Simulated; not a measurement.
# CaPt3Al2, ωPBEh: a self-consistent calculation at fixed positions

Program: an electronic-structure code (development build), plane waves with its own PAW datasets. The cell is a known structure type with other elements put in, then strained and with its atoms displaced. It was generated, and needn't be a real material.

## Input

Lengths are in Å, energies in eV and positions fractional. Keys for the starting density, mixing and convergence are left out.

```yaml
crystal:
  lattice:
    - [5.397321, -0.096901, -0.019168]
    - [-2.782579, 4.833997, -0.021231]
    - [-0.01318, -0.024467, 3.827655]
  atoms:
    - { symbol: Ca, position: [0.986854, 0.987387, 0.986981] }
    - { symbol: Pt, position: [0.507568, 0.011602, 0.532762] }
    - { symbol: Pt, position: [0.47673, 0.488275, 0.427699] }
    - { symbol: Pt, position: [0.033116, 0.505376, 0.516304] }
    - { symbol: Al, position: [0.66693, 0.295031, 0.950277] }
    - { symbol: Al, position: [0.334426, 0.643104, 0.991376] }
kpoints:
  mp_grid: { grid: [2, 2, 3], shift: [0, 0, 0] }
magnetization:
  spin_polarized: false
scf:
  occupations: { method: gaussian, width: 0.1129 }
hamiltonian:
  pseudopotentials: { kind: paw }
  xc: wpbeh
basis:
  ecutwfc: 420
```

## Result

The hybrid ran on the mesh above. Its free energy and density were then corrected to a 4×4×5 mesh, by adding the change that a PBE run showed between the two meshes.

- Free energy: -40441.4407 eV per cell, -6740.2401 eV per atom (its zero depends on the PAW datasets)
- Valence electrons: 70
- k-points at the start of the run: 8
- Spin: not polarised

Electrons near each atom are the smooth valence density's integral over a sphere (radii in Å: Ca 1.40, Pt 1.40, Al 1.40). The spheres may overlap, only waves up to 11 Å⁻¹ are summed, and the values aren't ionic charges.

| Atom | Electrons |
|---|---|
| Ca 1 | 8.45 |
| Pt 2 | 17.42 |
| Pt 3 | 17.38 |
| Pt 4 | 17.47 |
| Al 5 | 3.14 |
| Al 6 | 3.19 |

Long-wave Fourier components of the smooth valence density, as its integral over the cell times exp(-iG·r), in electrons:

| h k l | d, Å | Re | Im |
|---|---|---|---|
| 0 1 0 | 4.783 | -8.51 | -1.36 |
| 1 -1 0 | 4.772 | -8.55 | 3.61 |
| 1 0 0 | 4.629 | -8.72 | -3.79 |
| 0 0 1 | 3.827 | -28.8 | -0.72 |
| 0 1 -1 | 3.007 | 15.1 | -4.84 |
| 1 -1 1 | 2.986 | 16.9 | -10.0 |
| 1 -1 -1 | 2.986 | 16.2 | 5.74 |
| 0 1 1 | 2.970 | 14.8 | 7.78 |
| 1 0 -1 | 2.968 | 15.3 | -0.39 |
| 1 0 1 | 2.932 | 13.7 | 7.38 |
| 1 -2 0 | 2.789 | -4.39 | -3.15 |
| 1 1 0 | 2.703 | -4.20 | 6.69 |
| 2 -1 0 | 2.697 | -3.31 | 1.58 |
| 0 2 0 | 2.392 | 29.3 | -0.03 |

This state isn't known to be the ground state.
